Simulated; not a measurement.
# Lu2Se2, a composed functional: a self-consistent calculation at fixed positions

Program: an electronic-structure code (development build), plane waves with its own PAW datasets. The cell is a crystal's, with a point defect. It was generated, and needn't be a real material.

## Input

Lengths are in Å, energies in eV and positions fractional. Keys for the starting density, mixing and convergence are left out.

```yaml
crystal:
  lattice:
    - [-5.972252, 3.083536, 3.062911]
    - [2.852033, -0.100555, 2.89528]
    - [2.859868, 2.93941, -0.10839]
  atoms:
    - { symbol: Lu, position: [0.992024, 0.981249, 0.021232] }
    - { symbol: Se, position: [0.505338, 0.499722, 0.511481] }
    - { symbol: Lu, position: [0.244536, 0.764463, 0.73184] }
    - { symbol: Se, position: [0.733951, 0.253224, 0.23494] }
kpoints:
  mp_grid: { grid: [3, 5, 5], shift: [0.0, 0.0, 0.0] }
magnetization:
  spin_polarized: false
scf:
  occupations: { method: fermi_dirac }
  lower_state_search: "off"
hamiltonian:
  pseudopotentials: { kind: paw }
  xc: { exchange: { rpbe: 0.25, slater: 0.75 }, correlation: lda }
basis:
  ecutwfc: 420
```

## Result

- Free energy: -39984.9255 eV per cell, -9996.2314 eV per atom (its zero depends on the PAW datasets)
- Energy extrapolated to zero smearing: -39984.8326 eV per cell
- Valence electrons: 82
- k-points at the start of the run: 38
- Spin: not polarised

Electrons near each atom are the smooth valence density's integral over a sphere (radii in Å: Lu 1.40, Se 1.40). The spheres may overlap, only waves up to 11 Å⁻¹ are summed, and the values aren't ionic charges.

| Atom | Electrons |
|---|---|
| Lu 1 | 22.95 |
| Se 2 | 14.89 |
| Lu 3 | 22.95 |
| Se 4 | 14.90 |

Long-wave Fourier components of the smooth valence density, as its integral over the cell times exp(-iG·r), in electrons:

| h k l | d, Å | Re | Im |
|---|---|---|---|
| 1 0 0 | 6.979 | 7.42 | -6.56 |
| 0 0 1 | 3.603 | 5.57 | 5.00 |
| 0 1 0 | 3.563 | 8.04 | 8.82 |
| 2 0 0 | 3.490 | 0.15 | -2.41 |
| 1 0 -1 | 3.454 | -0.26 | 5.30 |
| 1 -1 -1 | 3.441 | 6.67 | 7.37 |
| 1 -1 0 | 3.440 | 0.18 | -5.39 |
| 0 1 1 | 3.288 | 0.01 | -2.34 |
| 1 0 1 | 2.998 | 55.5 | 2.08 |
| 1 1 0 | 2.961 | 55.3 | 2.40 |
| 2 -1 -1 | 2.917 | 54.8 | 4.10 |
| 2 -1 0 | 2.760 | 5.66 | 6.41 |
| 2 0 -1 | 2.756 | 7.35 | 9.72 |
| 1 1 1 | 2.658 | 6.76 | 7.60 |

This state isn't known to be the ground state.
